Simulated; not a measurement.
# Tm2Si2O7, a composed functional: a self-consistent calculation at fixed positions

Program: an electronic-structure code (development build), plane waves with its own PAW datasets. The cell is strained, with displaced atoms. It was generated, and needn't be a real material.

## Input

Lengths are in Å, energies in eV and positions fractional. Keys for the starting density, mixing and convergence are left out.

```yaml
crystal:
  lattice:
    - [3.391055, 4.381518, 0.006225]
    - [3.453146, -4.429068, -0.002684]
    - [0.959184, -0.011277, -4.564483]
  atoms:
    - { symbol: Tm, position: [0.703823, 0.308401, 0.488604] }
    - { symbol: Tm, position: [0.302362, 0.6607, 0.512532] }
    - { symbol: Si, position: [0.218667, 0.227624, 0.081183] }
    - { symbol: Si, position: [0.782245, 0.815151, 0.916332] }
    - { symbol: O, position: [0.372098, 0.380338, 0.771584] }
    - { symbol: O, position: [0.62904, 0.634457, 0.19876] }
    - { symbol: O, position: [0.004067, 0.982781, 0.007085] }
    - { symbol: O, position: [0.395265, 0.078763, 0.265847] }
    - { symbol: O, position: [0.935208, 0.641922, 0.724603] }
    - { symbol: O, position: [0.619208, 0.937384, 0.728589] }
    - { symbol: O, position: [0.092038, 0.412154, 0.285478] }
kpoints:
  mp_grid: { grid: [4, 4, 4], shift: [0.5, 0.0, 0.0] }
magnetization:
  spin_polarized: false
scf:
  occupations: { method: fermi_dirac }
  lower_state_search: standard
hamiltonian:
  pseudopotentials: { kind: paw }
  xc: { exchange: r2scan, correlation: pbesol }
basis:
  ecutwfc: 500
```

## Result

- Free energy: -31155.0804 eV per cell, -2832.2800 eV per atom (its zero depends on the PAW datasets)
- Energy extrapolated to zero smearing: -31154.7605 eV per cell
- Valence electrons: 96
- k-points at the start of the run: 32
- Spin: not polarised

Electrons near each atom are the smooth valence density's integral over a sphere (radii in Å: Tm 1.40, Si 1.40, O 0.95). The spheres may overlap, only waves up to 11 Å⁻¹ are summed, and the values aren't ionic charges.

| Atom | Electrons |
|---|---|
| Tm 1 | 20.90 |
| Tm 2 | 21.15 |
| Si 3 | 6.54 |
| Si 4 | 8.32 |
| O 5 | 6.00 |
| O 6 | 5.97 |
| O 7 | 6.09 |
| O 8 | 5.84 |
| O 9 | 5.86 |
| O 10 | 5.97 |
| O 11 | 5.92 |

Long-wave Fourier components of the smooth valence density, as its integral over the cell times exp(-iG·r), in electrons:

| h k l | d, Å | Re | Im |
|---|---|---|---|
| 0 1 0 | 5.367 | -16.7 | 0.14 |
| 1 0 0 | 5.298 | -11.9 | -0.31 |
| 0 0 1 | 4.565 | -29.5 | 0.20 |
| 1 -1 0 | 4.405 | -14.6 | 2.88 |
| 0 1 1 | 3.802 | 12.6 | 3.22 |
| 1 0 1 | 3.772 | 10.7 | 0.84 |
| 1 1 0 | 3.349 | 16.4 | 6.61 |
| 0 1 -1 | 3.224 | 25.3 | 2.10 |
| 1 0 -1 | 3.212 | 15.3 | 0.14 |
| 1 -1 -1 | 3.173 | 34.4 | -4.12 |
| 1 -1 1 | 3.167 | 30.7 | -2.58 |
| 1 1 1 | 3.011 | -39.1 | -2.09 |
| 1 -2 0 | 2.703 | 23.0 | -8.12 |
| 0 2 0 | 2.683 | -7.89 | -3.03 |

This state isn't known to be the ground state.
